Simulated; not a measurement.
# Sr2NBr, r2SCAN: a self-consistent calculation at fixed positions

Program: an electronic-structure code (development build), plane waves with its own PAW datasets. The cell matches entry 1528372 of the Crystallography Open Database, at 1.030 times its volume per atom.

## Input

Lengths are in Å, energies in eV and positions fractional. Keys for the starting density, mixing and convergence are left out.

```yaml
crystal:
  lattice:
    - [3.970858, 0.0, 0.0]
    - [-1.985429, 3.438865, 0.0]
    - [0.0, -2.292573, 7.350519]
  atoms:
    - { symbol: Sr, position: [0.2277, 0.4554, 0.6831] }
    - { symbol: Sr, position: [0.7723, 0.5446, 0.3169] }
    - { symbol: "N", position: [0.5, 0.0, 0.5] }
    - { symbol: Br, position: [0.0, 0.0, 0.0] }
kpoints:
  mp_grid: { grid: [5, 6, 3], shift: [0.0, 0.5, 0.5] }
magnetization:
  spin_polarized: false
scf:
  occupations: { method: fermi_dirac, width: 0.06 }
  lower_state_search: "off"
hamiltonian:
  pseudopotentials: { kind: paw }
  xc: r2scan
basis:
  ecutwfc: 500
```

## Result

- Free energy: -10293.9771 eV per cell, -2573.4943 eV per atom (its zero depends on the PAW datasets)
- Energy extrapolated to zero smearing: -10293.9771 eV per cell
- Valence electrons: 32
- k-points at the start of the run: 45
- Spin: not polarised

Electrons near each atom are the smooth valence density's integral over a sphere (radii in Å: Sr 1.40, N 1.02, Br 1.40). The spheres may overlap, only waves up to 11 Å⁻¹ are summed, and the values aren't ionic charges.

| Atom | Electrons |
|---|---|
| Sr 1 | 8.09 |
| Sr 2 | 8.09 |
| N 3 | 4.68 |
| Br 4 | 6.16 |

Long-wave Fourier components of the smooth valence density, as its integral over the cell times exp(-iG·r), in electrons:

| h k l | d, Å | Re | Im |
|---|---|---|---|
| 0 0 1 | 7.351 | -5.83 | 0.00 |
| 0 0 2 | 3.675 | 0.55 | 0.00 |
| 1 0 0 | 3.398 | 1.02 | 0.00 |
| 1 -1 0 | 3.398 | 1.02 | 0.00 |
| 0 1 -1 | 3.398 | 1.02 | 0.00 |
| 1 0 -1 | 3.283 | -2.64 | 0.00 |
| 1 -1 1 | 3.283 | -2.64 | 0.00 |
| 0 1 0 | 3.283 | -2.64 | 0.00 |
| 1 0 1 | 2.918 | 13.9 | 0.00 |
| 1 -1 -1 | 2.918 | 13.9 | 0.00 |
| 0 1 -2 | 2.918 | 13.9 | 0.00 |
| 0 1 1 | 2.712 | 4.43 | 0.00 |
| 1 0 -2 | 2.712 | 4.43 | 0.00 |
| 1 -1 2 | 2.712 | 4.43 | 0.00 |

This state isn't known to be the ground state.
